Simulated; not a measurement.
# BaPtGe3, PBE: a self-consistent calculation at fixed positions

Program: an electronic-structure code (development build), plane waves with its own PAW datasets. The cell is strained, with displaced atoms. It was generated, and needn't be a real material.

## Input

Lengths are in Å, energies in eV and positions fractional. Keys for the starting density, mixing and convergence are left out.

```yaml
crystal:
  lattice:
    - [0.034569, 4.432608, -0.01891]
    - [4.531545, 0.034569, 0.013192]
    - [2.268265, 2.254792, -4.997619]
  atoms:
    - { symbol: Ba, position: [0.042312, 0.970066, 0.014782] }
    - { symbol: Pt, position: [0.638623, 0.66909, 0.706529] }
    - { symbol: Ge, position: [0.448207, 0.373285, 0.163763] }
    - { symbol: Ge, position: [0.77457, 0.268553, 0.440405] }
    - { symbol: Ge, position: [0.230123, 0.714379, 0.517202] }
kpoints:
  mp_grid: { grid: [5, 4, 4], shift: [0.0, 0.5, 0.0] }
magnetization:
  spin_polarized: false
scf:
  occupations: { method: fermi_dirac }
  lower_state_search: "off"
hamiltonian:
  pseudopotentials: { kind: paw }
  xc: pbe
basis:
  ecutwfc: 420
```

## Result

- Free energy: -31359.7169 eV per cell, -6271.9434 eV per atom (its zero depends on the PAW datasets)
- Energy extrapolated to zero smearing: -31359.6915 eV per cell
- Valence electrons: 70
- k-points at the start of the run: 40
- Spin: not polarised

Electrons near each atom are the smooth valence density's integral over a sphere (radii in Å: Ba 1.40, Pt 1.40, Ge 1.40). The spheres may overlap, only waves up to 11 Å⁻¹ are summed, and the values aren't ionic charges.

| Atom | Electrons |
|---|---|
| Ba 1 | 7.53 |
| Pt 2 | 17.31 |
| Ge 3 | 13.20 |
| Ge 4 | 13.05 |
| Ge 5 | 13.11 |

Long-wave Fourier components of the smooth valence density, as its integral over the cell times exp(-iG·r), in electrons:

| h k l | d, Å | Re | Im |
|---|---|---|---|
| 0 0 1 | 4.995 | -14.3 | 0.35 |
| 0 1 0 | 4.136 | -13.0 | 4.75 |
| 0 1 1 | 4.117 | -16.8 | -6.80 |
| 1 0 1 | 4.064 | -8.93 | -5.62 |
| 1 0 0 | 4.038 | -11.1 | 5.33 |
| 1 1 1 | 3.193 | 5.45 | -4.16 |
| 1 -1 0 | 3.144 | 3.47 | -2.61 |
| 1 1 2 | 2.693 | 23.2 | 6.90 |
| 0 1 -1 | 2.691 | 21.5 | -6.33 |
| 1 1 0 | 2.688 | 20.3 | -0.44 |
| 0 1 2 | 2.675 | 13.5 | 5.58 |
| 1 -1 1 | 2.673 | 15.9 | -0.62 |
| 1 0 2 | 2.673 | 7.12 | 3.17 |
| 1 0 -1 | 2.651 | 2.76 | -4.29 |

This state isn't known to be the ground state.
